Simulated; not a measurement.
# Os2Sb4, a composed functional: a self-consistent calculation at fixed positions

Program: an electronic-structure code (development build), plane waves with its own PAW datasets. The cell is strained, with displaced atoms. It was generated, and needn't be a real material.

## Input

Lengths are in Å, energies in eV and positions fractional. Keys for the starting density, mixing and convergence are left out.

```yaml
crystal:
  lattice:
    - [6.074244, -0.004956, 0.00495]
    - [-0.005588, 6.854471, -0.011188]
    - [0.002671, -0.005354, 3.283041]
  atoms:
    - { symbol: Os, position: [0.991417, 0.007769, 0.997979] }
    - { symbol: Os, position: [0.504608, 0.495709, 0.491359] }
    - { symbol: Sb, position: [0.193026, 0.349897, 0.978051] }
    - { symbol: Sb, position: [0.818807, 0.648069, 0.991462] }
    - { symbol: Sb, position: [0.674399, 0.132946, 0.477627] }
    - { symbol: Sb, position: [0.316009, 0.852073, 0.507244] }
kpoints:
  mp_grid: { grid: [3, 3, 6], shift: [0.0, 0.0, 0.0] }
magnetization:
  spin_polarized: false
scf:
  occupations: { method: fermi_dirac }
  lower_state_search: "off"
hamiltonian:
  pseudopotentials: { kind: paw }
  xc: { exchange: r2scan, correlation: pbesol }
basis:
  ecutwfc: 500
```

## Result

- Free energy: -48854.8950 eV per cell, -8142.4825 eV per atom (its zero depends on the PAW datasets)
- Energy extrapolated to zero smearing: -48854.8920 eV per cell
- Valence electrons: 92
- k-points at the start of the run: 28
- Spin: not polarised

Electrons near each atom are the smooth valence density's integral over a sphere (radii in Å: Os 1.40, Sb 1.40). The spheres may overlap, only waves up to 11 Å⁻¹ are summed, and the values aren't ionic charges.

| Atom | Electrons |
|---|---|
| Os 1 | 14.88 |
| Os 2 | 14.87 |
| Sb 3 | 13.18 |
| Sb 4 | 13.16 |
| Sb 5 | 13.21 |
| Sb 6 | 13.15 |

Long-wave Fourier components of the smooth valence density, as its integral over the cell times exp(-iG·r), in electrons:

| h k l | d, Å | Re | Im |
|---|---|---|---|
| 0 1 0 | 6.854 | 1.08 | -0.41 |
| 1 0 0 | 6.074 | -1.16 | 0.47 |
| 1 -1 0 | 4.550 | 14.2 | 0.46 |
| 1 1 0 | 4.542 | 12.1 | 1.48 |
| 0 2 0 | 3.427 | 11.0 | -0.88 |
| 0 0 1 | 3.283 | 0.02 | 0.50 |
| 2 0 0 | 3.037 | -5.45 | 0.75 |
| 1 -2 0 | 2.987 | -31.6 | 3.89 |
| 1 2 0 | 2.983 | 30.3 | 1.14 |
| 0 1 -1 | 2.965 | -2.76 | 0.20 |
| 0 1 1 | 2.957 | -4.04 | -1.76 |
| 1 0 1 | 2.890 | 33.8 | 1.94 |
| 1 0 -1 | 2.886 | 29.5 | -1.24 |
| 2 -1 0 | 2.778 | 19.6 | 0.73 |

This state isn't known to be the ground state.
